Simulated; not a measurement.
# Bi4Ce2Au2, PBE: a self-consistent calculation at fixed positions

Program: an electronic-structure code (development build), plane waves with its own PAW datasets. The cell matches entry 1561798 of the Crystallography Open Database, at 0.976 times its volume per atom.

## Input

Lengths are in Å, energies in eV and positions fractional. Keys for the starting density, mixing and convergence are left out.

```yaml
crystal:
  lattice:
    - [4.58156269, 0.0, 0.0]
    - [0.0, 4.58156269, 0.0]
    - [0.0, 0.0, 9.83761394]
  atoms:
    - { symbol: Bi, position: [0.25, 0.25, 0.8189], spin: 0.0 }
    - { symbol: Bi, position: [0.75, 0.75, 0.1811], spin: 0.0 }
    - { symbol: Ce, position: [0.75, 0.75, 0.7615], spin: 1.0 }
    - { symbol: Ce, position: [0.25, 0.25, 0.2385], spin: -1.0 }
    - { symbol: Bi, position: [0.75, 0.25, 0.5], spin: 0.0 }
    - { symbol: Bi, position: [0.25, 0.75, 0.5], spin: 0.0 }
    - { symbol: Au, position: [0.75, 0.25, 0.0], spin: 0.0 }
    - { symbol: Au, position: [0.25, 0.75, 0.0], spin: 0.0 }
kpoints:
  mp_grid: { grid: [4, 4, 2], shift: [0.0, 0.0, 0.5] }
magnetization:
  spin_polarized: true
scf:
  occupations: { method: fermi_dirac }
hamiltonian:
  pseudopotentials: { kind: paw }
  xc: pbe
basis:
  ecutwfc: 420
```

## Result

- Free energy: -89040.5556 eV per cell, -11130.0694 eV per atom (its zero depends on the PAW datasets)
- Energy extrapolated to zero smearing: -89040.3779 eV per cell
- Valence electrons: 122
- k-points at the start of the run: 6
- Spin: collinear
- Total spin moment of the cell: about 0.0 μB

Electrons near each atom are the smooth valence density's integral over a sphere (radii in Å: Bi 1.40, Ce 1.40, Au 1.40). The spheres may overlap, only waves up to 11 Å⁻¹ are summed, and the values aren't ionic charges. The spin moments are the program's own, from other spheres that don't overlap.

| Atom | Electrons | Spin moment, μB |
|---|---|---|
| Bi 1 | 12.97 | -0.01 |
| Bi 2 | 12.97 | 0.01 |
| Ce 3 | 9.34 | 0.73 |
| Ce 4 | 9.34 | -0.73 |
| Bi 5 | 12.90 | 0.00 |
| Bi 6 | 12.90 | 0.00 |
| Au 7 | 17.92 | 0.00 |
| Au 8 | 17.92 | 0.00 |

Long-wave Fourier components of the smooth valence density, as the integral over the cell of the density times exp(-iG·r), in electrons:

| h k l | d, Å | Re | Im |
|---|---|---|---|
| 0 0 1 | 9.838 | 21.5 | 0.00 |
| 0 0 2 | 4.919 | 23.5 | 0.00 |
| 0 1 1 | 4.153 | 5.03 | 0.00 |
| 0 1 -1 | 4.153 | -5.03 | 0.00 |
| 1 0 1 | 4.153 | 5.03 | 0.00 |
| 1 0 -1 | 4.153 | -5.03 | 0.00 |
| 0 1 2 | 3.353 | 11.9 | 0.00 |
| 0 1 -2 | 3.353 | -11.9 | 0.00 |
| 1 0 2 | 3.353 | 11.9 | 0.00 |
| 1 0 -2 | 3.353 | -11.9 | 0.00 |
| 0 0 3 | 3.279 | -11.0 | 0.00 |
| 1 1 0 | 3.240 | 14.8 | 0.00 |
| 1 -1 0 | 3.240 | -14.8 | 0.00 |
| 1 1 1 | 3.077 | 0.26 | 0.00 |

This state isn't known to be the ground state. An open f shell has many self-consistent states, and a run often ends in a higher one.
